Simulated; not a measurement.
# Au5PdB3, r2SCAN: a self-consistent calculation at fixed positions

Program: an electronic-structure code (development build), plane waves with its own PAW datasets. The cell is a crystal's, with a point defect. It was generated, and needn't be a real material.

## Input

Lengths are in Å, energies in eV and positions fractional. Keys for the starting density, mixing and convergence are left out.

```yaml
crystal:
  lattice:
    - [3.158418, 5.610428, -0.11155]
    - [-3.103986, 5.579003, -0.091321]
    - [-0.01069, -0.061899, 3.369386]
  atoms:
    - { symbol: Au, position: [0.268051, 0.724033, 0.97648] }
    - { symbol: Pd, position: [0.804754, 0.950197, 0.978935] }
    - { symbol: Au, position: [0.975158, 0.275642, 0.93987] }
    - { symbol: Au, position: [0.598701, 0.408842, 0.437808] }
    - { symbol: Au, position: [0.362858, 0.973088, 0.529066] }
    - { symbol: Au, position: [0.036507, 0.56227, 0.436414] }
    - { symbol: B, position: [0.377726, 0.322121, 0.911957] }
    - { symbol: B, position: [0.66644, 0.6786, 0.9209] }
    - { symbol: B, position: [0.983482, 0.031885, 0.498149] }
kpoints:
  mp_grid: { grid: [4, 4, 5], shift: [0.0, 0.5, 0.0] }
magnetization:
  spin_polarized: false
scf:
  occupations: { method: gaussian, width: 0.0164 }
  lower_state_search: "off"
hamiltonian:
  pseudopotentials: { kind: paw }
  xc: r2scan
basis:
  ecutwfc: 500
```

## Result

- Free energy: -73265.5188 eV per cell, -8140.6132 eV per atom (its zero depends on the PAW datasets)
- Energy extrapolated to zero smearing: -73265.5188 eV per cell
- Valence electrons: 122
- k-points at the start of the run: 40
- Spin: not polarised

Electrons near each atom are the smooth valence density's integral over a sphere (radii in Å: Au 1.40, Pd 1.40, B 1.15). The spheres may overlap, only waves up to 11 Å⁻¹ are summed, and the values aren't ionic charges.

| Atom | Electrons |
|---|---|
| Au 1 | 18.38 |
| Pd 2 | 17.59 |
| Au 3 | 18.34 |
| Au 4 | 18.14 |
| Au 5 | 18.14 |
| Au 6 | 18.06 |
| B 7 | 2.45 |
| B 8 | 2.56 |
| B 9 | 2.90 |

Long-wave Fourier components of the smooth valence density, as its integral over the cell times exp(-iG·r), in electrons:

| h k l | d, Å | Re | Im |
|---|---|---|---|
| 1 1 0 | 5.592 | 11.6 | -4.97 |
| 1 0 0 | 5.487 | 11.0 | -4.80 |
| 0 1 0 | 5.441 | -2.74 | 4.49 |
| 0 0 1 | 3.368 | 1.89 | 2.26 |
| 2 1 0 | 3.217 | -28.1 | 7.90 |
| 1 2 0 | 3.190 | -22.5 | -3.15 |
| 1 -1 0 | 3.131 | -21.0 | 3.41 |
| 1 1 -1 | 2.933 | 6.52 | 6.12 |
| 1 0 -1 | 2.900 | 13.4 | 4.33 |
| 0 1 -1 | 2.880 | 11.4 | -5.45 |
| 0 1 1 | 2.848 | 13.5 | 13.8 |
| 1 0 1 | 2.841 | 18.4 | 7.37 |
| 1 1 1 | 2.840 | 19.5 | 4.76 |
| 2 2 0 | 2.796 | -1.90 | 0.31 |

This state isn't known to be the ground state.
